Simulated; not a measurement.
# Fe4N8C4, PBE: a self-consistent calculation at fixed positions

Program: an electronic-structure code (development build), plane waves with its own PAW datasets. The cell is a slab in vacuum. It was generated, and needn't be a real material.

## Input

Lengths are in Å, energies in eV and positions fractional. Keys for the starting density, mixing and convergence are left out.

```yaml
crystal:
  lattice:
    - [3.353816, 0.0, 0.0]
    - [0.137583, 9.543919, 0.0]
    - [0.0, 0.0, 16.665608]
  atoms:
    - { symbol: Fe, position: [0.573256, 0.496141, 0.139604] }
    - { symbol: Fe, position: [0.083932, 0.491311, 0.309459] }
    - { symbol: Fe, position: [0.582206, 0.003228, 0.140852] }
    - { symbol: Fe, position: [0.100132, 0.992491, 0.314159] }
    - { symbol: "N", position: [0.084777, 0.373212, 0.086771] }
    - { symbol: "N", position: [0.57697, 0.371294, 0.254045] }
    - { symbol: "N", position: [0.573072, 0.878848, 0.031434] }
    - { symbol: "N", position: [0.093101, 0.879384, 0.198585] }
    - { symbol: "N", position: [0.105187, 0.117431, 0.084903] }
    - { symbol: "N", position: [0.582564, 0.107245, 0.255116] }
    - { symbol: "N", position: [0.586542, 0.617248, 0.030954] }
    - { symbol: "N", position: [0.090614, 0.614288, 0.195453] }
    - { symbol: C, position: [0.100832, 0.253835, 0.085123] }
    - { symbol: C, position: [0.582707, 0.239727, 0.256708] }
    - { symbol: C, position: [0.59852, 0.746476, 0.028569] }
    - { symbol: C, position: [0.109353, 0.748553, 0.196234] }
kpoints:
  mp_grid: { grid: [5, 2, 1], shift: [0.0, 0.5, 0.0] }
magnetization:
  spin_polarized: false
scf:
  occupations: { method: fermi_dirac }
  lower_state_search: "off"
hamiltonian:
  pseudopotentials: { kind: paw }
  xc: pbe
basis:
  ecutwfc: 420
```

## Result

- Free energy: -21981.3562 eV per cell, -1373.8348 eV per atom (its zero depends on the PAW datasets)
- Energy extrapolated to zero smearing: -21980.8836 eV per cell
- Valence electrons: 120
- k-points at the start of the run: 5
- Spin: not polarised

Electrons near each atom are the smooth valence density's integral over a sphere (radii in Å: Fe 1.40, N 1.02, C 1.06). The spheres may overlap, only waves up to 11 Å⁻¹ are summed, and the values aren't ionic charges.

| Atom | Electrons |
|---|---|
| Fe 1 | 15.33 |
| Fe 2 | 15.08 |
| Fe 3 | 15.35 |
| Fe 4 | 15.10 |
| N 5 | 5.43 |
| N 6 | 5.20 |
| N 7 | 5.04 |
| N 8 | 5.21 |
| N 9 | 5.06 |
| N 10 | 5.20 |
| N 11 | 5.12 |
| N 12 | 5.15 |
| C 13 | 5.31 |
| C 14 | 5.00 |
| C 15 | 5.07 |
| C 16 | 4.95 |

Long-wave Fourier components of the smooth valence density, as the integral over the cell of the density times exp(-iG·r), in electrons:

| h k l | d, Å | Re | Im |
|---|---|---|---|
| 0 0 1 | 16.666 | 37.8 | -89.9 |
| 0 1 0 | 9.544 | 0.48 | -0.91 |
| 0 0 2 | 8.333 | -32.3 | -32.3 |
| 0 1 1 | 8.282 | -5.22 | 3.90 |
| 0 1 -1 | 8.282 | 3.83 | 4.80 |
| 0 1 2 | 6.277 | 0.71 | 7.55 |
| 0 1 -2 | 6.277 | -1.19 | 5.70 |
| 0 0 3 | 5.555 | 1.91 | -2.25 |
| 0 1 3 | 4.801 | 0.36 | -0.20 |
| 0 1 -3 | 4.801 | 0.97 | 0.24 |
| 0 2 0 | 4.772 | 45.3 | 2.59 |
| 0 2 1 | 4.588 | 4.45 | -40.9 |
| 0 2 -1 | 4.588 | -0.47 | 38.8 |
| 0 0 4 | 4.166 | -8.24 | -24.1 |

This state isn't known to be the ground state. Spin polarisation was switched off, and a magnetic state may lie much lower.
